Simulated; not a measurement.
# Si4Y4Ge2Al2, PBE: a self-consistent calculation at fixed positions

Program: an electronic-structure code (development build), plane waves with its own PAW datasets. The cell is a stack of two films. It was generated, and needn't be a real material.

## Input

Lengths are in Å, energies in eV and positions fractional. Keys for the starting density, mixing and convergence are left out.

```yaml
crystal:
  lattice:
    - [5.686299, -0.047106, -0.034201]
    - [1.433738, -3.789441, -0.017859]
    - [-0.06742, 0.028259, 11.294562]
  atoms:
    - { symbol: Si, position: [0.477416, 0.100919, 0.160177] }
    - { symbol: Si, position: [0.880135, 0.455106, 0.390625] }
    - { symbol: Si, position: [0.376779, 0.706024, 0.08557] }
    - { symbol: Si, position: [0.752777, 0.975539, 0.292254] }
    - { symbol: "Y", position: [0.91019, 0.397558, 0.110174] }
    - { symbol: "Y", position: [0.32916, 0.693435, 0.338703] }
    - { symbol: "Y", position: [0.561649, 0.96801, 0.544401] }
    - { symbol: "Y", position: [0.81369, 0.302501, 0.804938] }
    - { symbol: Ge, position: [0.983866, 0.246685, 0.537105] }
    - { symbol: Ge, position: [0.373081, 0.053877, 0.79839] }
    - { symbol: Al, position: [0.194605, 0.604605, 0.663135] }
    - { symbol: Al, position: [0.170415, 0.640328, 0.916899] }
kpoints:
  mp_grid: { grid: [4, 5, 2], shift: [0.0, 0.5, 0.5] }
magnetization:
  spin_polarized: false
scf:
  occupations: { method: cold, width: 0.0422 }
  lower_state_search: "off"
hamiltonian:
  pseudopotentials: { kind: paw }
  xc: pbe
basis:
  ecutwfc: 420
```

## Result

- Free energy: -27603.3849 eV per cell, -2300.2821 eV per atom (its zero depends on the PAW datasets)
- Energy extrapolated to zero smearing: -27603.3847 eV per cell
- Valence electrons: 94
- k-points at the start of the run: 20
- Spin: not polarised

Electrons near each atom are the smooth valence density's integral over a sphere (radii in Å: Si 1.40, Y 1.40, Ge 1.40, Al 1.40). The spheres may overlap, only waves up to 11 Å⁻¹ are summed, and the values aren't ionic charges.

| Atom | Electrons |
|---|---|
| Si 1 | 4.00 |
| Si 2 | 4.29 |
| Si 3 | 3.82 |
| Si 4 | 3.85 |
| Y 5 | 8.94 |
| Y 6 | 9.01 |
| Y 7 | 9.00 |
| Y 8 | 8.87 |
| Ge 9 | 13.58 |
| Ge 10 | 13.05 |
| Al 11 | 2.09 |
| Al 12 | 2.28 |

Long-wave Fourier components of the smooth valence density, as its integral over the cell times exp(-iG·r), in electrons:

| h k l | d, Å | Re | Im |
|---|---|---|---|
| 0 0 1 | 11.294 | -10.8 | 6.08 |
| 0 0 2 | 5.647 | -2.30 | 0.81 |
| 1 0 0 | 5.301 | 1.02 | -0.57 |
| 1 0 -1 | 4.817 | -3.98 | 1.33 |
| 1 0 1 | 4.782 | -1.42 | -4.01 |
| 1 0 -2 | 3.883 | 4.19 | 14.6 |
| 1 0 2 | 3.847 | 19.2 | -2.17 |
| 1 1 0 | 3.792 | -6.45 | -23.8 |
| 0 1 0 | 3.777 | 6.80 | -15.1 |
| 0 0 3 | 3.765 | -22.4 | -5.63 |
| 1 1 -1 | 3.607 | -6.01 | 11.4 |
| 0 1 -1 | 3.588 | -18.3 | -10.5 |
| 1 1 1 | 3.582 | 5.38 | -5.34 |
| 0 1 1 | 3.577 | 7.36 | 13.7 |

This state isn't known to be the ground state.
